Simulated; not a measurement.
# YEuS2, LDA +U: a self-consistent calculation at fixed positions

Program: an electronic-structure code (development build), plane waves with its own PAW datasets. The cell is a known structure type with other elements put in, at an estimated volume. It was generated, and needn't be a real material.

## Input

Lengths are in Å, energies in eV and positions fractional. Keys for the starting density, mixing and convergence are left out.

```yaml
crystal:
  lattice:
    - [4.119573, 0.0, 0.0]
    - [-2.059787, 3.567658, 0.0]
    - [-2.059787, 1.189219, 6.88849]
  atoms:
    - { symbol: "Y", position: [0.5, 0.5, 0.5] }
    - { symbol: Eu, position: [0.0, 0.0, 0.0] }
    - { symbol: S, position: [0.2426, 0.7574, 0.7278] }
    - { symbol: S, position: [0.7574, 0.2426, 0.2722] }
kpoints:
  mp_grid: { grid: [5, 5, 3], shift: [0.5, 0.5, 0.5] }
magnetization:
  spin_polarized: false
scf:
  occupations: { method: fermi_dirac }
hamiltonian:
  pseudopotentials: { kind: paw }
  xc: lda
  hubbard: { projectors: atomic, sites: [{ species: Eu, l: f, u_eff: 2.24 }] }
basis:
  ecutwfc: 420
```

## Result

- Free energy: -14050.4400 eV per cell, -3512.6100 eV per atom (its zero depends on the PAW datasets)
- Energy extrapolated to zero smearing: -14050.3562 eV per cell
- Valence electrons: 40
- k-points at the start of the run: 38 (the crystal's symmetry wasn't imposed)
- Spin: not polarised

Electrons near each atom are the smooth valence density's integral over a sphere (radii in Å: Y 1.40, Eu 1.40, S 1.32). The spheres may overlap, only waves up to 11 Å⁻¹ are summed, and the values aren't ionic charges.

| Atom | Electrons |
|---|---|
| Y 1 | 8.83 |
| Eu 2 | 14.73 |
| S 3 | 5.33 |
| S 4 | 5.33 |

Eigenvalues of the Hubbard occupation matrices (for one spin):

- Eu 2 4f: 0.01 0.01 0.02 0.37 0.99 0.99 0.99

Long-wave Fourier components of the smooth valence density, as its integral over the cell times exp(-iG·r), in electrons:

| h k l | d, Å | Re | Im |
|---|---|---|---|
| 0 0 1 | 6.888 | 4.20 | 0.00 |
| 0 1 0 | 3.516 | 5.12 | 0.00 |
| 1 -1 -1 | 3.516 | 5.11 | 0.00 |
| 1 0 0 | 3.516 | 5.12 | 0.00 |
| 0 0 2 | 3.444 | 10.6 | 0.00 |
| 0 1 1 | 3.372 | 10.2 | 0.00 |
| 1 -1 0 | 3.372 | 10.2 | 0.00 |
| 1 0 -1 | 3.372 | 10.2 | 0.00 |
| 0 1 -1 | 2.936 | 19.6 | 0.00 |
| 1 -1 -2 | 2.936 | 19.6 | 0.00 |
| 1 0 1 | 2.936 | 19.6 | 0.00 |
| 0 1 2 | 2.701 | 5.16 | 0.00 |
| 1 -1 1 | 2.701 | 5.14 | 0.00 |
| 1 0 -2 | 2.701 | 5.16 | 0.00 |

This state isn't known to be the ground state.
